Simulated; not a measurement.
# Sb2Zn2Ba, PBE: a self-consistent calculation at fixed positions

Program: an electronic-structure code (development build), plane waves with its own PAW datasets. The cell is a known structure type with other elements put in, at an estimated volume. It was generated, and needn't be a real material.

## Input

Lengths are in Å, energies in eV and positions fractional. Keys for the starting density, mixing and convergence are left out.

```yaml
crystal:
  lattice:
    - [0.0, 4.741598, 0.0]
    - [4.741598, 0.0, 0.0]
    - [2.370799, 2.370799, -5.797764]
  atoms:
    - { symbol: Sb, position: [0.38734, 0.38734, 0.22532] }
    - { symbol: Sb, position: [0.61266, 0.61266, 0.77468] }
    - { symbol: Zn, position: [0.75, 0.25, 0.5] }
    - { symbol: Zn, position: [0.25, 0.75, 0.5] }
    - { symbol: Ba, position: [0.0, 0.0, 0.0] }
kpoints:
  mp_grid: { grid: [4, 4, 3], shift: [0.5, 0.5, 0.5] }
magnetization:
  spin_polarized: false
scf:
  occupations: { method: gaussian, width: 0.0439 }
  lower_state_search: "off"
hamiltonian:
  pseudopotentials: { kind: paw }
  xc: pbe
basis:
  ecutwfc: 420
```

## Result

- Free energy: -25557.9799 eV per cell, -5111.5960 eV per atom (its zero depends on the PAW datasets)
- Energy extrapolated to zero smearing: -25557.9785 eV per cell
- Valence electrons: 64
- k-points at the start of the run: 16
- Spin: not polarised

Electrons near each atom are the smooth valence density's integral over a sphere (radii in Å: Sb 1.40, Zn 1.40, Ba 1.40). The spheres may overlap, only waves up to 11 Å⁻¹ are summed, and the values aren't ionic charges.

| Atom | Electrons |
|---|---|
| Sb 1 | 13.23 |
| Sb 2 | 13.23 |
| Zn 3 | 11.14 |
| Zn 4 | 11.14 |
| Ba 5 | 7.39 |

Long-wave Fourier components of the smooth valence density, as the integral over the cell of the density times exp(-iG·r), in electrons:

| h k l | d, Å | Re | Im |
|---|---|---|---|
| 0 0 1 | 5.798 | -10.4 | 0.00 |
| 0 1 0 | 4.389 | -11.6 | 0.00 |
| 0 1 1 | 4.389 | -11.6 | 0.00 |
| 1 0 0 | 4.389 | -11.6 | 0.00 |
| 1 0 1 | 4.389 | -11.6 | 0.00 |
| 1 1 1 | 3.353 | 5.59 | 0.00 |
| 1 -1 0 | 3.353 | 5.57 | 0.00 |
| 0 1 2 | 2.996 | 12.7 | 0.00 |
| 0 1 -1 | 2.996 | 12.7 | 0.00 |
| 1 0 2 | 2.996 | 12.7 | 0.00 |
| 1 0 -1 | 2.996 | 12.7 | 0.00 |
| 1 1 0 | 2.902 | 22.4 | 0.00 |
| 1 1 2 | 2.902 | 22.4 | 0.00 |
| 1 -1 1 | 2.902 | 22.4 | 0.00 |

This state isn't known to be the ground state.
